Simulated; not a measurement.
# Si2ThOs2, a composed functional: a self-consistent calculation at fixed positions

Program: an electronic-structure code (development build), plane waves with its own PAW datasets. The cell is strained, with displaced atoms. It was generated, and needn't be a real material.

## Input

Lengths are in Å, energies in eV and positions fractional. Keys for the starting density, mixing and convergence are left out.

```yaml
crystal:
  lattice:
    - [-0.028976, 4.20948, 0.033655]
    - [4.238169, -0.028976, -0.041589]
    - [2.153285, 2.050851, -4.979026]
  atoms:
    - { symbol: Si, position: [0.28797, 0.392421, 0.215051] }
    - { symbol: Si, position: [0.643868, 0.59551, 0.75145] }
    - { symbol: Th, position: [0.965621, 0.04298, 0.981035] }
    - { symbol: Os, position: [0.791387, 0.250747, 0.501959] }
    - { symbol: Os, position: [0.251758, 0.758, 0.488969] }
kpoints:
  mp_grid: { grid: [5, 5, 4], shift: [0.0, 0.0, 0.5] }
magnetization:
  spin_polarized: false
scf:
  occupations: { method: fermi_dirac, width: 0.0179 }
  lower_state_search: "off"
hamiltonian:
  pseudopotentials: { kind: paw }
  xc: { exchange: slater, correlation: pbe }
basis:
  ecutwfc: 420
```

## Result

- Free energy: -36017.6398 eV per cell, -7203.5280 eV per atom (its zero depends on the PAW datasets)
- Energy extrapolated to zero smearing: -36017.6375 eV per cell
- Valence electrons: 52
- k-points at the start of the run: 50
- Spin: not polarised

Electrons near each atom are the smooth valence density's integral over a sphere (radii in Å: Si 1.40, Th 1.40, Os 1.40). The spheres may overlap, only waves up to 11 Å⁻¹ are summed, and the values aren't ionic charges.

| Atom | Electrons |
|---|---|
| Si 1 | 4.24 |
| Si 2 | 4.01 |
| Th 3 | 8.58 |
| Os 4 | 15.19 |
| Os 5 | 14.92 |

Long-wave Fourier components of the smooth valence density, as its integral over the cell times exp(-iG·r), in electrons:

| h k l | d, Å | Re | Im |
|---|---|---|---|
| 0 0 1 | 4.974 | -17.6 | 0.25 |
| 0 1 1 | 3.926 | 3.76 | -1.27 |
| 1 0 0 | 3.898 | 7.03 | 0.57 |
| 0 1 0 | 3.871 | 3.16 | -1.76 |
| 1 0 1 | 3.854 | -1.53 | 1.23 |
| 1 -1 0 | 3.006 | -12.7 | 4.13 |
| 1 1 1 | 2.966 | -12.1 | 3.41 |
| 0 1 2 | 2.636 | 2.73 | 0.08 |
| 1 0 -1 | 2.625 | 2.52 | 0.62 |
| 1 -1 -1 | 2.602 | 17.1 | -1.19 |
| 0 1 -1 | 2.587 | 2.11 | -0.95 |
| 1 0 2 | 2.585 | 5.69 | 1.03 |
| 1 1 2 | 2.550 | 17.5 | -0.90 |
| 1 -1 1 | 2.545 | 17.2 | 0.40 |

This state isn't known to be the ground state.
